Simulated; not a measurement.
# Ni4CeCd, a composed functional: a self-consistent calculation at fixed positions

Program: an electronic-structure code (development build), plane waves with its own PAW datasets. The cell is a slab in vacuum. It was generated, and needn't be a real material.

## Input

Lengths are in Å, energies in eV and positions fractional. Keys for the starting density, mixing and convergence are left out.

```yaml
crystal:
  lattice:
    - [4.950838, 0.0, 0.0]
    - [2.447638, -4.366222, 0.0]
    - [0.0, 0.0, 19.53520458]
  atoms:
    - { symbol: Ni, position: [0.690599, 0.68948, 0.44015945] }
    - { symbol: Ni, position: [0.684166, 0.189041, 0.4351119] }
    - { symbol: Ni, position: [0.838114, 0.871942, 0.54018689] }
    - { symbol: Ni, position: [0.189949, 0.674384, 0.4383619] }
    - { symbol: Ce, position: [0.495243, 0.532929, 0.5648881] }
    - { symbol: Cd, position: [0.158482, 0.211416, 0.51269262] }
kpoints:
  mp_grid: { grid: [4, 4, 1], shift: [0.5, 0.5, 0.0] }
magnetization:
  spin_polarized: false
scf:
  occupations: { method: fermi_dirac, width: 0.0187 }
  lower_state_search: "off"
hamiltonian:
  pseudopotentials: { kind: paw }
  xc: { exchange: rpw86, correlation: pbe }
efield:
  axis: 3
  dipole_correction: true
  amplitude: -0.293
basis:
  ecutwfc: 420
```

## Result

- Free energy: -38400.8256 eV per cell, -6400.1376 eV per atom (its zero depends on the PAW datasets)
- Energy extrapolated to zero smearing: -38400.8185 eV per cell
- Valence electrons: 104
- k-points at the start of the run: 8
- Spin: not polarised

Electrons near each atom are the smooth valence density's integral over a sphere (radii in Å: Ni 1.38, Ce 1.40, Cd 1.40). The spheres may overlap, only waves up to 11 Å⁻¹ are summed, and the values aren't ionic charges.

| Atom | Electrons |
|---|---|
| Ni 1 | 17.56 |
| Ni 2 | 17.50 |
| Ni 3 | 17.60 |
| Ni 4 | 17.55 |
| Ce 5 | 9.35 |
| Cd 6 | 18.83 |

Long-wave Fourier components of the smooth valence density, as the integral over the cell of the density times exp(-iG·r), in electrons:

| h k l | d, Å | Re | Im |
|---|---|---|---|
| 0 0 1 | 19.535 | -97.3 | -9.72 |
| 0 0 2 | 9.768 | 78.8 | 17.5 |
| 0 0 3 | 6.512 | -52.9 | -21.5 |
| 0 0 4 | 4.884 | 24.8 | 20.9 |
| 0 1 0 | 4.366 | 0.63 | 10.8 |
| 1 0 0 | 4.319 | 3.73 | 13.7 |
| 1 1 0 | 4.295 | 1.77 | 14.2 |
| 0 1 1 | 4.261 | 1.30 | -6.62 |
| 0 1 -1 | 4.261 | -3.95 | -12.4 |
| 1 0 1 | 4.217 | -1.24 | -9.72 |
| 1 0 -1 | 4.217 | -7.76 | -14.6 |
| 1 1 1 | 4.195 | 1.99 | -16.0 |
| 1 1 -1 | 4.195 | -2.96 | -9.60 |
| 0 1 2 | 3.986 | -1.71 | 0.10 |

This state isn't known to be the ground state. Spin polarisation was switched off, and a magnetic state may lie much lower.
